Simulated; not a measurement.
# RbO, a composed functional: a self-consistent calculation at fixed positions

Program: an electronic-structure code (development build), plane waves with its own PAW datasets. The cell is a crystal's, with a point defect. It was generated, and needn't be a real material.

## Input

Lengths are in Å, energies in eV and positions fractional. Keys for the starting density, mixing and convergence are left out.

```yaml
crystal:
  lattice:
    - [-0.016392, 3.304022, 3.314334]
    - [3.404427, -0.029959, 3.327901]
    - [3.403357, 3.31652, -0.02889]
  atoms:
    - { symbol: Rb, position: [0.728874, 0.729975, 0.748955] }
    - { symbol: O, position: [0.988023, 0.993397, 0.987703] }
kpoints:
  mp_grid: { grid: [5, 5, 5], shift: [0.5, 0.0, 0.5] }
magnetization:
  spin_polarized: false
scf:
  occupations: { method: methfessel_paxton, width: 0.2188 }
  lower_state_search: "off"
hamiltonian:
  pseudopotentials: { kind: paw }
  xc:
    exchange: { pbe: { weight: 1.0, kappa: 0.525, mu: 0.1623 } }
    correlation: pbe
basis:
  ecutwfc: 420
```

## Result

- Free energy: -3789.5997 eV per cell, -1894.7998 eV per atom (its zero depends on the PAW datasets)
- Energy extrapolated to zero smearing: -3789.5854 eV per cell
- Valence electrons: 15
- k-points at the start of the run: 63
- Spin: not polarised

Electrons near each atom are the smooth valence density's integral over a sphere (radii in Å: Rb 1.40, O 0.95). The spheres may overlap, only waves up to 11 Å⁻¹ are summed, and the values aren't ionic charges.

| Atom | Electrons |
|---|---|
| Rb 1 | 7.44 |
| O 2 | 5.31 |

Long-wave Fourier components of the smooth valence density, as its integral over the cell times exp(-iG·r), in electrons:

| h k l | d, Å | Re | Im |
|---|---|---|---|
| 0 1 0 | 3.894 | 4.52 | 5.65 |
| 0 0 1 | 3.892 | 5.15 | 5.88 |
| 1 0 0 | 3.872 | 4.46 | 5.79 |
| 1 1 1 | 3.847 | 6.50 | -4.24 |
| 0 1 1 | 3.412 | -0.04 | -0.07 |
| 1 1 0 | 3.335 | 0.12 | -0.66 |
| 1 0 1 | 3.325 | 0.00 | 0.06 |
| 1 0 -1 | 2.391 | 6.46 | 0.35 |
| 1 -1 0 | 2.388 | 6.47 | 0.14 |
| 1 2 1 | 2.380 | 6.13 | 1.93 |
| 1 1 2 | 2.375 | 6.19 | 1.72 |
| 0 1 -1 | 2.370 | 6.38 | 0.21 |
| 2 1 1 | 2.340 | 5.93 | 2.00 |
| 1 -1 -1 | 2.051 | 2.97 | -2.12 |

This state isn't known to be the ground state.
